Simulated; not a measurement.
# KNbSe2, r2SCAN with spin-orbit coupling: a self-consistent calculation at fixed positions

Program: an electronic-structure code (development build), plane waves with its own PAW datasets. The cell is a known structure type with other elements put in, at an estimated volume. It was generated, and needn't be a real material.

## Input

Lengths are in Å, energies in eV and positions fractional. Keys for the starting density, mixing and convergence are left out.

```yaml
crystal:
  lattice:
    - [2.035868, 3.526225, 0.0]
    - [-2.035868, 3.526225, 0.0]
    - [-2.035868, 1.175405, 7.369492]
  atoms:
    - { symbol: K, position: [0.0, 0.0, 0.0] }
    - { symbol: Nb, position: [0.5, 0.0, 0.5], spin: 1, spin_axis: [0.62864, -0.50598, -0.59059] }
    - { symbol: Se, position: [0.2345, 0.531, 0.7035] }
    - { symbol: Se, position: [0.7655, 0.469, 0.2965] }
kpoints:
  mp_grid: { grid: [5, 5, 3], shift: [0.0, 0.0, 0.5] }
magnetization:
  noncollinear: true
  spin_orbit: true
scf:
  occupations: { method: fermi_dirac, width: 0.0107 }
hamiltonian:
  pseudopotentials: { kind: paw_fr }
  xc: r2scan
basis:
  ecutwfc: 500
```

## Result

- Free energy: -17053.7473 eV per cell, -4263.4368 eV per atom (its zero depends on the PAW datasets)
- Energy extrapolated to zero smearing: -17053.7469 eV per cell
- Valence electrons: 54
- k-points at the start of the run: 38
- Spin: spinor wavefunctions
- Total spin moment of the cell: about (0.1, 0.0, -0.1) μB

Electrons near each atom are the smooth valence density's integral over a sphere (radii in Å: K 1.40, Nb 1.40, Se 1.40). The spheres may overlap, only waves up to 11 Å⁻¹ are summed, and the values aren't ionic charges. The spin moments are the program's own, under a smooth weight round each atom that overlaps its neighbours', so an atom can show some of a neighbour's spin and they needn't add up to the total.

| Atom | Electrons | Spin moment (x, y, z), μB |
|---|---|---|
| K 1 | 7.89 | 0.00, 0.00, 0.00 |
| Nb 2 | 10.95 | 0.03, -0.03, -0.03 |
| Se 3 | 15.10 | 0.00, 0.00, 0.00 |
| Se 4 | 15.10 | 0.00, 0.00, 0.00 |

Long-wave Fourier components of the smooth valence density, as the integral over the cell of the density times exp(-iG·r), in electrons:

| h k l | d, Å | Re | Im |
|---|---|---|---|
| 0 0 1 | 7.370 | -12.1 | 0.00 |
| 0 0 2 | 3.685 | -6.61 | 0.00 |
| 0 1 1 | 3.482 | 0.23 | 0.00 |
| 1 0 0 | 3.482 | 0.24 | 0.00 |
| 1 1 0 | 3.482 | 0.23 | 0.00 |
| 1 0 -1 | 3.359 | -9.94 | 0.00 |
| 0 1 0 | 3.359 | -9.90 | 0.00 |
| 1 1 1 | 3.359 | -9.90 | 0.00 |
| 1 1 -1 | 2.973 | 31.7 | 0.00 |
| 0 1 2 | 2.973 | 31.7 | 0.00 |
| 1 0 1 | 2.973 | 31.7 | 0.00 |
| 0 1 -1 | 2.757 | 8.17 | 0.00 |
| 1 0 -2 | 2.757 | 8.25 | 0.00 |
| 1 1 2 | 2.757 | 8.16 | 0.00 |

A later search on this cell and these settings reached a state 64 meV per atom lower, so the state above isn't the ground state.
